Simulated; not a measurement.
# H4Ti2Sc2, HSE06: a self-consistent calculation at fixed positions

Program: an electronic-structure code (development build), plane waves with its own PAW datasets. The cell is a known structure type with other elements put in, then strained and with its atoms displaced. It was generated, and needn't be a real material.

## Input

Lengths are in Å, energies in eV and positions fractional. Keys for the starting density, mixing and convergence are left out.

```yaml
crystal:
  lattice:
    - [5.088319, 0.002954, 0.112874]
    - [-0.620135, 4.855338, -0.056402]
    - [0.067969, -0.025896, 2.957506]
  atoms:
    - { symbol: H, position: [0.004259, 0.011761, 0.005203] }
    - { symbol: Ti, position: [0.280883, 0.235919, 0.495308] }
    - { symbol: Ti, position: [0.724711, 0.760506, 0.482655] }
    - { symbol: H, position: [0.49645, 0.994723, 0.998073] }
    - { symbol: H, position: [0.001727, 0.499444, 0.49926] }
    - { symbol: H, position: [0.502998, 0.502766, 0.006406] }
    - { symbol: Sc, position: [0.19922, 0.73147, 0.991845] }
    - { symbol: Sc, position: [0.803979, 0.262524, 0.005341] }
kpoints:
  mp_grid: { grid: [2, 2, 4], shift: [0, 0, 0] }
magnetization:
  spin_polarized: false
scf:
  occupations: { method: fermi_dirac }
hamiltonian:
  pseudopotentials: { kind: paw }
  xc: hse06
basis:
  ecutwfc: 420
```

## Result

The hybrid ran on the mesh above. Its free energy and density were then corrected to a 4×4×6 mesh, by adding the change that a PBE run showed between the two meshes.

- Free energy: -9333.9138 eV per cell, -1166.7392 eV per atom (its zero depends on the PAW datasets)
- Valence electrons: 50
- k-points at the start of the run: 12
- Spin: not polarised

Electrons near each atom are the smooth valence density's integral over a sphere (radii in Å: H 0.66, Ti 1.40, Sc 1.40). The spheres may overlap, only waves up to 11 Å⁻¹ are summed, and the values aren't ionic charges.

| Atom | Electrons |
|---|---|
| H 1 | 0.76 |
| Ti 2 | 11.04 |
| Ti 3 | 11.04 |
| H 4 | 0.71 |
| H 5 | 0.75 |
| H 6 | 0.69 |
| Sc 7 | 10.16 |
| Sc 8 | 10.18 |

Long-wave Fourier components of the smooth valence density, as its integral over the cell times exp(-iG·r), in electrons:

| h k l | d, Å | Re | Im |
|---|---|---|---|
| 1 0 0 | 5.044 | 2.29 | -0.03 |
| 0 1 0 | 4.855 | -0.15 | -0.04 |
| 1 -1 0 | 3.740 | 1.79 | 0.01 |
| 1 1 0 | 3.297 | -3.06 | 0.07 |
| 0 0 1 | 2.955 | -0.45 | -0.94 |
| 1 0 1 | 2.598 | 5.73 | 0.13 |
| 0 1 -1 | 2.544 | -0.96 | 0.05 |
| 2 0 0 | 2.522 | -17.9 | 0.55 |
| 0 1 1 | 2.505 | -0.88 | -0.07 |
| 1 0 -1 | 2.504 | 3.70 | -0.22 |
| 0 2 0 | 2.428 | -19.7 | -0.72 |
| 1 -1 1 | 2.371 | -19.7 | -0.28 |
| 2 -1 0 | 2.363 | -9.91 | 0.47 |
| 1 -2 0 | 2.303 | 2.26 | -0.01 |

This state isn't known to be the ground state.
